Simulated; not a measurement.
# BaTiF3, B3LYP5: a self-consistent calculation at fixed positions

Program: an electronic-structure code (development build), plane waves with its own PAW datasets. The cell is a known structure type with other elements put in, at an estimated volume. It was generated, and needn't be a real material.

## Input

Lengths are in Å, energies in eV and positions fractional. Keys for the starting density, mixing and convergence are left out.

```yaml
crystal:
  lattice:
    - [-4.09227684, 0.0, 0.0]
    - [0.0, -2.91218272, 2.91988012]
    - [0.0, 2.91218272, 2.91988012]
  atoms:
    - { symbol: Ba, position: [0.0, 0.0, 0.0] }
    - { symbol: Ti, position: [0.5, 0.5169, 0.5169], spin: 1.0 }
    - { symbol: F, position: [0.0, 0.401, 0.401] }
    - { symbol: F, position: [0.5, 0.9926, 0.5046] }
    - { symbol: F, position: [0.5, 0.5046, 0.9926] }
kpoints:
  mp_grid: { grid: [3, 3, 3], shift: [0, 0, 0] }
magnetization:
  spin_polarized: true
scf:
  occupations: { method: fermi_dirac }
hamiltonian:
  pseudopotentials: { kind: paw }
  xc: b3lyp5
basis:
  ecutwfc: 420
```

## Result

The hybrid ran on the mesh above. Its free energy and density were then corrected to a 5×5×5 mesh, by adding the change that a BLYP run showed between the two meshes.

- Free energy: -10896.5844 eV per cell, -2179.3169 eV per atom (its zero depends on the PAW datasets)
- Valence electrons: 43
- k-points at the start of the run: 8
- Spin: collinear
- Total spin moment of the cell: about 2.9 μB

Electrons near each atom are the smooth valence density's integral over a sphere (radii in Å: Ba 1.40, Ti 1.40, F 0.96). The spheres may overlap, only waves up to 11 Å⁻¹ are summed, and the values aren't ionic charges. The spin moments are the program's own, from other spheres that don't overlap.

| Atom | Electrons | Spin moment, μB |
|---|---|---|
| Ba 1 | 7.45 | 0.06 |
| Ti 2 | 11.51 | 1.45 |
| F 3 | 6.81 | 0.05 |
| F 4 | 6.81 | 0.06 |
| F 5 | 6.81 | 0.06 |

Long-wave Fourier components of the smooth valence density, as its integral over the cell times exp(-iG·r), in electrons:

| h k l | d, Å | Re | Im |
|---|---|---|---|
| 0 0 1 | 4.124 | -8.68 | -2.15 |
| 0 1 0 | 4.124 | -8.68 | -2.15 |
| 1 0 0 | 4.092 | -9.83 | 0.00 |
| 0 1 1 | 2.920 | 1.30 | 3.37 |
| 0 1 -1 | 2.912 | 5.17 | 0.00 |
| 1 0 1 | 2.905 | 6.11 | -4.33 |
| 1 0 -1 | 2.905 | 6.11 | 4.33 |
| 1 1 0 | 2.905 | 6.11 | -4.33 |
| 1 -1 0 | 2.905 | 6.11 | 4.33 |
| 1 1 1 | 2.377 | 6.95 | 5.96 |
| 1 -1 -1 | 2.377 | 6.95 | -5.96 |
| 1 1 -1 | 2.373 | 10.1 | 0.00 |
| 1 -1 1 | 2.373 | 10.1 | 0.00 |
| 0 0 2 | 2.062 | 15.7 | 3.00 |

This state isn't known to be the ground state. A hybrid can settle in a wrong state on a partly filled d or f shell, so these values are doubtful.
